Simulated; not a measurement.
# Hg2Cs2Nd2Se6, PBE: a self-consistent calculation at fixed positions

Program: an electronic-structure code (development build), plane waves with its own PAW datasets. The cell is a crystal's, with a point defect. It was generated, and needn't be a real material.

## Input

Lengths are in Å, energies in eV and positions fractional. Keys for the starting density, mixing and convergence are left out.

```yaml
crystal:
  lattice:
    - [4.332185, -0.03794, -0.005809]
    - [2.23537, -7.881902, 0.030209]
    - [0.015058, 0.047006, -11.249669]
  atoms:
    - { symbol: Hg, position: [0.443359, 0.123836, 0.737216] }
    - { symbol: Hg, position: [0.456661, 0.896071, 0.258846] }
    - { symbol: Cs, position: [0.037434, 0.967243, 0.003455] }
    - { symbol: Nd, position: [0.00665, 0.023761, 0.483112] }
    - { symbol: Nd, position: [0.810928, 0.512231, 0.746626] }
    - { symbol: Cs, position: [0.248365, 0.492963, 0.270213] }
    - { symbol: Se, position: [0.404396, 0.250124, 0.963635] }
    - { symbol: Se, position: [0.648496, 0.713174, 0.447321] }
    - { symbol: Se, position: [0.641987, 0.745191, 0.039072] }
    - { symbol: Se, position: [0.431352, 0.238472, 0.57142] }
    - { symbol: Se, position: [0.084273, 0.887595, 0.738407] }
    - { symbol: Se, position: [0.929684, 0.094051, 0.262545] }
kpoints:
  mp_grid: { grid: [4, 3, 2], shift: [0.5, 0.5, 0.0] }
magnetization:
  spin_polarized: false
scf:
  occupations: { method: fermi_dirac }
  lower_state_search: "off"
hamiltonian:
  pseudopotentials: { kind: paw }
  xc: pbe
basis:
  ecutwfc: 420
```

## Result

- Free energy: -86446.6256 eV per cell, -7203.8855 eV per atom (its zero depends on the PAW datasets)
- Energy extrapolated to zero smearing: -86445.8697 eV per cell
- Valence electrons: 182
- k-points at the start of the run: 12
- Spin: not polarised

Electrons near each atom are the smooth valence density's integral over a sphere (radii in Å: Hg 1.40, Cs 1.40, Nd 1.40, Se 1.40). The spheres may overlap, only waves up to 11 Å⁻¹ are summed, and the values aren't ionic charges.

| Atom | Electrons |
|---|---|
| Hg 1 | 18.94 |
| Hg 2 | 18.71 |
| Cs 3 | 6.88 |
| Nd 4 | 11.61 |
| Nd 5 | 11.36 |
| Cs 6 | 6.69 |
| Se 7 | 14.85 |
| Se 8 | 14.98 |
| Se 9 | 15.00 |
| Se 10 | 15.65 |
| Se 11 | 14.96 |
| Se 12 | 15.27 |

Long-wave Fourier components of the smooth valence density, as its integral over the cell times exp(-iG·r), in electrons:

| h k l | d, Å | Re | Im |
|---|---|---|---|
| 0 0 1 | 11.249 | -9.37 | 4.68 |
| 0 1 0 | 7.862 | 48.9 | -0.26 |
| 0 1 -1 | 6.470 | -27.4 | 9.58 |
| 0 1 1 | 6.419 | 17.0 | -3.64 |
| 0 0 2 | 5.625 | -16.3 | -0.26 |
| 0 1 -2 | 4.593 | -11.8 | 2.98 |
| 0 1 2 | 4.556 | -24.0 | -0.57 |
| 1 1 0 | 4.195 | -19.8 | -6.94 |
| 1 0 0 | 4.157 | -27.3 | -0.93 |
| 1 1 1 | 3.931 | -29.5 | -5.92 |
| 0 2 0 | 3.931 | -12.7 | -9.48 |
| 1 1 -1 | 3.930 | 15.4 | 11.0 |
| 1 0 1 | 3.906 | 5.82 | -2.79 |
| 1 0 -1 | 3.893 | -14.4 | -0.89 |

This state isn't known to be the ground state.
